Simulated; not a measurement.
# Cr4Tl2O8, r2SCAN: a self-consistent calculation at fixed positions

Program: an electronic-structure code (development build), plane waves with its own PAW datasets. The cell is a known structure type with other elements put in, then strained and with its atoms displaced. It was generated, and needn't be a real material.

## Input

Lengths are in Å, energies in eV and positions fractional. Keys for the starting density, mixing and convergence are left out.

```yaml
crystal:
  lattice:
    - [-3.069475, -0.01364, 5.140322]
    - [3.03905, -0.006809, 5.122226]
    - [3.060952, 6.04405, -0.020958]
  atoms:
    - { symbol: Cr, position: [0.472873, 0.483899, 0.243901] }
    - { symbol: Cr, position: [0.786712, 0.75625, 0.257921] }
    - { symbol: Cr, position: [0.51176, 0.526948, 0.750131] }
    - { symbol: Cr, position: [0.230477, 0.227156, 0.753325] }
    - { symbol: Tl, position: [0.138451, 0.125729, 0.243805] }
    - { symbol: Tl, position: [0.876872, 0.859365, 0.768587] }
    - { symbol: O, position: [0.310623, 0.140364, 0.088798] }
    - { symbol: O, position: [0.13164, 0.314942, 0.402961] }
    - { symbol: O, position: [0.259425, 0.798366, 0.403829] }
    - { symbol: O, position: [0.768158, 0.261206, 0.104662] }
    - { symbol: O, position: [0.668571, 0.865885, 0.895502] }
    - { symbol: O, position: [0.863391, 0.660065, 0.605989] }
    - { symbol: O, position: [0.740824, 0.207777, 0.602365] }
    - { symbol: O, position: [0.228722, 0.757333, 0.892525] }
kpoints:
  mp_grid: { grid: [4, 4, 3], shift: [0.0, 0.0, 0.5] }
magnetization:
  spin_polarized: false
scf:
  occupations: { method: gaussian, width: 0.1328 }
  lower_state_search: "off"
hamiltonian:
  pseudopotentials: { kind: paw }
  xc: r2scan
basis:
  ecutwfc: 500
```

## Result

- Free energy: -40960.1573 eV per cell, -2925.7255 eV per atom (its zero depends on the PAW datasets)
- Energy extrapolated to zero smearing: -40960.0514 eV per cell
- Valence electrons: 130
- k-points at the start of the run: 26
- Spin: not polarised

Electrons near each atom are the smooth valence density's integral over a sphere (radii in Å: Cr 1.40, Tl 1.40, O 0.95). The spheres may overlap, only waves up to 11 Å⁻¹ are summed, and the values aren't ionic charges.

| Atom | Electrons |
|---|---|
| Cr 1 | 12.75 |
| Cr 2 | 12.76 |
| Cr 3 | 12.78 |
| Cr 4 | 12.87 |
| Tl 5 | 14.24 |
| Tl 6 | 13.79 |
| O 7 | 5.96 |
| O 8 | 5.87 |
| O 9 | 5.91 |
| O 10 | 5.74 |
| O 11 | 5.93 |
| O 12 | 5.78 |
| O 13 | 5.79 |
| O 14 | 5.79 |

Long-wave Fourier components of the smooth valence density, as its integral over the cell times exp(-iG·r), in electrons:

| h k l | d, Å | Re | Im |
|---|---|---|---|
| 0 0 1 | 6.041 | 1.67 | 0.96 |
| 1 1 0 | 5.131 | -1.66 | -1.85 |
| 1 0 -1 | 4.832 | -3.31 | 0.44 |
| 1 0 0 | 4.818 | -2.42 | -2.09 |
| 0 1 0 | 4.804 | -2.94 | 0.90 |
| 0 1 1 | 4.803 | 2.39 | 0.50 |
| 1 1 -1 | 3.918 | 12.5 | 1.16 |
| 1 1 1 | 3.903 | -11.5 | 0.28 |
| 1 0 -2 | 3.204 | -7.92 | -0.95 |
| 0 1 -1 | 3.192 | 10.3 | -0.93 |
| 1 0 1 | 3.192 | -9.25 | -1.60 |
| 0 1 2 | 3.192 | -9.28 | 1.05 |
| 1 -1 -1 | 3.054 | 3.67 | 0.30 |
| 0 0 2 | 3.020 | -39.8 | 1.79 |

This state isn't known to be the ground state.
